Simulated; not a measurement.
# Cl6C8, a composed functional: a self-consistent calculation at fixed positions

Program: an electronic-structure code (development build), plane waves with its own PAW datasets. The cell is a known structure type with other elements put in, at an estimated volume. It was generated, and needn't be a real material.

## Input

Lengths are in Å, energies in eV and positions fractional. Keys for the starting density, mixing and convergence are left out.

```yaml
crystal:
  lattice:
    - [-5.961063, 0.0, 2.43449]
    - [0.0, 0.0, 4.86898]
    - [0.0, 7.248738, 2.43449]
  atoms:
    - { symbol: Cl, position: [0.50376, 0.15907, 0.16458] }
    - { symbol: Cl, position: [0.49624, 0.82741, 0.83542] }
    - { symbol: Cl, position: [0.99624, 0.91283, 0.66458] }
    - { symbol: Cl, position: [0.00376, 0.57365, 0.33542] }
    - { symbol: C, position: [0.8348, 0.8393, 0.9998] }
    - { symbol: C, position: [0.1652, 0.6739, 0.0002] }
    - { symbol: C, position: [0.6652, 0.9241, 0.4998] }
    - { symbol: C, position: [0.3348, 0.0891, 0.5002] }
    - { symbol: C, position: [0.3202, 0.425, 0.8456] }
    - { symbol: C, position: [0.6798, 0.5908, 0.1544] }
    - { symbol: C, position: [0.1798, 0.9952, 0.3456] }
    - { symbol: C, position: [0.8202, 0.5206, 0.6544] }
    - { symbol: Cl, position: [0.0, 0.25, 0.0] }
    - { symbol: Cl, position: [0.5, 0.5, 0.5] }
kpoints:
  mp_grid: { grid: [3, 4, 3], shift: [0.0, 0.0, 0.5] }
magnetization:
  spin_polarized: false
scf:
  occupations: { method: fermi_dirac, width: 0.031 }
  lower_state_search: "off"
hamiltonian:
  pseudopotentials: { kind: paw }
  xc: { exchange: { rpbe: 0.12, rpw86: 0.88 }, correlation: pbe }
basis:
  ecutwfc: 420
```

## Result

- Free energy: -8556.3292 eV per cell, -611.1664 eV per atom (its zero depends on the PAW datasets)
- Energy extrapolated to zero smearing: -8556.3150 eV per cell
- Valence electrons: 74
- k-points at the start of the run: 19
- Spin: not polarised

Electrons near each atom are the smooth valence density's integral over a sphere (radii in Å: Cl 1.28, C 1.06). The spheres may overlap, only waves up to 11 Å⁻¹ are summed, and the values aren't ionic charges.

| Atom | Electrons |
|---|---|
| Cl 1 | 6.04 |
| Cl 2 | 6.04 |
| Cl 3 | 6.04 |
| Cl 4 | 6.04 |
| C 5 | 3.18 |
| C 6 | 3.18 |
| C 7 | 3.18 |
| C 8 | 3.18 |
| C 9 | 3.04 |
| C 10 | 3.04 |
| C 11 | 3.04 |
| C 12 | 3.04 |
| Cl 13 | 6.04 |
| Cl 14 | 6.04 |

Long-wave Fourier components of the smooth valence density, as its integral over the cell times exp(-iG·r), in electrons:

| h k l | d, Å | Re | Im |
|---|---|---|---|
| 1 0 1 | 4.604 | 3.01 | 0.00 |
| 1 0 -1 | 4.604 | 3.01 | 0.00 |
| 0 1 0 | 4.304 | 0.16 | 5.47 |
| 0 1 1 | 4.304 | -5.47 | 0.16 |
| 1 1 0 | 4.304 | -5.47 | 0.15 |
| 1 1 1 | 4.304 | 0.15 | 5.47 |
| 0 0 2 | 3.624 | 6.96 | 0.00 |
| 0 1 2 | 3.296 | -3.09 | -3.87 |
| 0 1 -1 | 3.296 | 3.87 | -3.09 |
| 1 1 2 | 3.296 | 3.87 | -3.09 |
| 1 1 -1 | 3.296 | -3.10 | -3.87 |
| 1 0 2 | 3.097 | 7.47 | 0.00 |
| 1 0 -2 | 3.097 | -7.47 | 0.00 |
| 1 -1 0 | 3.012 | 3.29 | -3.45 |

This state isn't known to be the ground state.
